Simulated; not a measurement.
# GdSi2Rh2, PBE: a self-consistent calculation at fixed positions

Program: an electronic-structure code (development build), plane waves with its own PAW datasets. The cell is a known structure type with other elements put in, then strained and with its atoms displaced. It was generated, and needn't be a real material.

## Input

Lengths are in Å, energies in eV and positions fractional. Keys for the starting density, mixing and convergence are left out.

```yaml
crystal:
  lattice:
    - [-0.001561, 4.198043, -0.02432]
    - [4.027512, -0.001561, -0.005922]
    - [2.020321, 2.128411, -5.078793]
  atoms:
    - { symbol: Gd, position: [0.941802, 0.031083, 0.00581] }
    - { symbol: Si, position: [0.37501, 0.380055, 0.215963] }
    - { symbol: Si, position: [0.662922, 0.626736, 0.701412] }
    - { symbol: Rh, position: [0.767376, 0.268054, 0.486734] }
    - { symbol: Rh, position: [0.322216, 0.722189, 0.450076] }
kpoints:
  mp_grid: { grid: [5, 5, 4], shift: [0.0, 0.5, 0.0] }
magnetization:
  spin_polarized: false
scf:
  occupations: { method: fermi_dirac }
  lower_state_search: "off"
hamiltonian:
  pseudopotentials: { kind: paw }
  xc: pbe
basis:
  ecutwfc: 420
```

## Result

- Free energy: -23406.8289 eV per cell, -4681.3658 eV per atom (its zero depends on the PAW datasets)
- Energy extrapolated to zero smearing: -23406.3866 eV per cell
- Valence electrons: 60
- k-points at the start of the run: 51
- Spin: not polarised

Electrons near each atom are the smooth valence density's integral over a sphere (radii in Å: Gd 1.40, Si 1.40, Rh 1.40). The spheres may overlap, only waves up to 11 Å⁻¹ are summed, and the values aren't ionic charges.

| Atom | Electrons |
|---|---|
| Gd 1 | 15.89 |
| Si 2 | 3.85 |
| Si 3 | 3.96 |
| Rh 4 | 16.63 |
| Rh 5 | 16.62 |

Long-wave Fourier components of the smooth valence density, as its integral over the cell times exp(-iG·r), in electrons:

| h k l | d, Å | Re | Im |
|---|---|---|---|
| 0 0 1 | 5.063 | -13.7 | -6.21 |
| 1 0 1 | 3.894 | 10.6 | 3.63 |
| 1 0 0 | 3.862 | 5.27 | 6.06 |
| 0 1 1 | 3.746 | 16.1 | -1.97 |
| 0 1 0 | 3.739 | 6.02 | -2.50 |
| 1 -1 0 | 2.907 | -8.30 | 11.4 |
| 1 1 1 | 2.905 | -8.69 | 2.73 |
| 1 0 2 | 2.646 | 11.0 | 3.23 |
| 1 0 -1 | 2.616 | 14.3 | 0.75 |
| 0 1 2 | 2.591 | 3.45 | -4.82 |
| 0 1 -1 | 2.583 | 10.4 | -1.81 |
| 0 0 2 | 2.532 | 24.1 | 5.55 |
| 1 1 2 | 2.531 | 26.4 | 3.42 |
| 1 -1 1 | 2.528 | 25.5 | 2.43 |

This state isn't known to be the ground state.
